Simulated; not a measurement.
# Te2Nb6, r2SCAN: a self-consistent calculation at fixed positions

Program: an electronic-structure code (development build), plane waves with its own PAW datasets. The cell matches entry 1523365 of the Crystallography Open Database, at 1.039 times its volume per atom.

## Input

Lengths are in Å, energies in eV and positions fractional. Keys for the starting density, mixing and convergence are left out.

```yaml
crystal:
  lattice:
    - [5.32842244, 0.0, 0.0]
    - [0.0, 5.32842244, 0.0]
    - [0.0, 0.0, 5.32842244]
  atoms:
    - { symbol: Te, position: [0.0, 0.0, 0.0] }
    - { symbol: Te, position: [0.5, 0.5, 0.5] }
    - { symbol: Nb, position: [0.25, 0.0, 0.5] }
    - { symbol: Nb, position: [0.5, 0.75, 0.0] }
    - { symbol: Nb, position: [0.75, 0.0, 0.5] }
    - { symbol: Nb, position: [0.5, 0.25, 0.0] }
    - { symbol: Nb, position: [0.0, 0.5, 0.75] }
    - { symbol: Nb, position: [0.0, 0.5, 0.25] }
kpoints:
  mp_grid: { grid: [4, 4, 4], shift: [0.0, 0.0, 0.0] }
magnetization:
  spin_polarized: false
scf:
  occupations: { method: gaussian, width: 0.0153 }
  lower_state_search: "off"
hamiltonian:
  pseudopotentials: { kind: paw }
  xc: r2scan
basis:
  ecutwfc: 500
```

## Result

- Free energy: -41373.1659 eV per cell, -5171.6457 eV per atom (its zero depends on the PAW datasets)
- Energy extrapolated to zero smearing: -41373.1657 eV per cell
- Valence electrons: 110
- k-points at the start of the run: 10
- Spin: not polarised

Electrons near each atom are the smooth valence density's integral over a sphere (radii in Å: Te 1.40, Nb 1.40). The spheres may overlap, only waves up to 11 Å⁻¹ are summed, and the values aren't ionic charges.

| Atom | Electrons |
|---|---|
| Te 1 | 14.30 |
| Te 2 | 14.30 |
| Nb 3 | 11.43 |
| Nb 4 | 11.43 |
| Nb 5 | 11.43 |
| Nb 6 | 11.43 |
| Nb 7 | 11.43 |
| Nb 8 | 11.43 |

Long-wave Fourier components of the smooth valence density, as its integral over the cell times exp(-iG·r), in electrons:

| h k l | d, Å | Re | Im |
|---|---|---|---|
| 0 1 1 | 3.768 | 5.15 | 0.00 |
| 0 1 -1 | 3.768 | 5.15 | 0.00 |
| 1 0 1 | 3.768 | 5.15 | 0.00 |
| 1 0 -1 | 3.768 | 5.15 | 0.00 |
| 1 1 0 | 3.768 | 5.15 | 0.00 |
| 1 -1 0 | 3.768 | 5.15 | 0.00 |
| 0 0 2 | 2.664 | 28.6 | 0.00 |
| 0 2 0 | 2.664 | 28.6 | 0.00 |
| 2 0 0 | 2.664 | 28.6 | 0.00 |
| 0 1 2 | 2.383 | 19.8 | 0.00 |
| 0 1 -2 | 2.383 | 19.8 | 0.00 |
| 0 2 1 | 2.383 | -19.8 | 0.00 |
| 0 2 -1 | 2.383 | -19.8 | 0.00 |
| 1 0 2 | 2.383 | -19.8 | 0.00 |

This state isn't known to be the ground state.
